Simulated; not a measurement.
# Al3Tm2Si2B, PBE +U: a self-consistent calculation at fixed positions

Program: an electronic-structure code (development build), plane waves with its own PAW datasets. The cell is a crystal's, with a point defect. It was generated, and needn't be a real material.

## Input

Lengths are in Å, energies in eV and positions fractional. Keys for the starting density, mixing and convergence are left out.

```yaml
crystal:
  lattice:
    - [-0.014183, 4.062418, 0.020719]
    - [5.040444, -2.048985, -0.046428]
    - [1.238011, -0.037518, -6.422754]
  atoms:
    - { symbol: Al, position: [0.068699, 0.999366, 0.993712] }
    - { symbol: Tm, position: [0.611463, 0.245759, 0.675828], spin: 2.0 }
    - { symbol: Tm, position: [0.412654, 0.813568, 0.317038], spin: -2.0 }
    - { symbol: Al, position: [0.3303, 0.600752, 0.854336] }
    - { symbol: Al, position: [0.740196, 0.42408, 0.16717] }
    - { symbol: Si, position: [0.059116, 0.149293, 0.339594] }
    - { symbol: Si, position: [0.991135, 0.818214, 0.624658] }
    - { symbol: B, position: [0.180167, 0.354063, 0.106911] }
kpoints:
  mp_grid: { grid: [5, 4, 3], shift: [0.0, 0.0, 0.0] }
magnetization:
  spin_polarized: true
scf:
  occupations: { method: fermi_dirac }
hamiltonian:
  pseudopotentials: { kind: paw }
  xc: pbe
  hubbard:
    projectors: all-electron-ortho-atomic
    sites: [{ species: Tm, l: f, u: 6.09, j: 0.52 }]
basis:
  ecutwfc: 420
```

## Result

- Free energy: -28859.7830 eV per cell, -3607.4729 eV per atom (its zero depends on the PAW datasets)
- Energy extrapolated to zero smearing: -28859.7271 eV per cell
- Valence electrons: 66
- k-points at the start of the run: 31
- Spin: collinear
- Total spin moment of the cell: about 0.0 μB

Electrons near each atom are the smooth valence density's integral over a sphere (radii in Å: Al 1.40, Tm 1.40, Si 1.40, B 1.15). The spheres may overlap, only waves up to 11 Å⁻¹ are summed, and the values aren't ionic charges. The spin moments are the program's own, from other spheres that don't overlap.

| Atom | Electrons | Spin moment, μB |
|---|---|---|
| Al 1 | 2.35 | 0.00 |
| Tm 2 | 21.10 | 1.08 |
| Tm 3 | 21.24 | -1.08 |
| Al 4 | 2.47 | 0.00 |
| Al 5 | 2.44 | 0.00 |
| Si 6 | 4.34 | 0.00 |
| Si 7 | 3.61 | 0.00 |
| B 8 | 3.58 | 0.00 |

Long-wave Fourier components of the smooth valence density, as its integral over the cell times exp(-iG·r), in electrons:

| h k l | d, Å | Re | Im |
|---|---|---|---|
| 0 0 1 | 6.413 | -15.2 | -2.53 |
| 0 1 0 | 4.936 | 8.16 | -2.84 |
| 0 1 1 | 4.345 | 21.9 | -5.86 |
| 1 -1 0 | 3.763 | -22.6 | -2.20 |
| 1 0 0 | 3.750 | -23.9 | -0.49 |
| 0 1 -1 | 3.586 | -31.1 | 5.15 |
| 1 -1 -1 | 3.372 | -11.0 | 1.57 |
| 1 0 1 | 3.333 | -6.98 | -1.96 |
| 0 0 2 | 3.207 | -20.7 | -2.55 |
| 1 0 -1 | 3.149 | 28.1 | -3.32 |
| 1 -1 1 | 3.132 | 31.0 | 4.64 |
| 0 1 2 | 2.968 | -27.3 | 5.26 |
| 1 -2 0 | 2.563 | 12.4 | 3.94 |
| 1 1 0 | 2.551 | 10.6 | -2.93 |

This state isn't known to be the ground state. An open f shell has many self-consistent states, and a run often ends in a higher one.
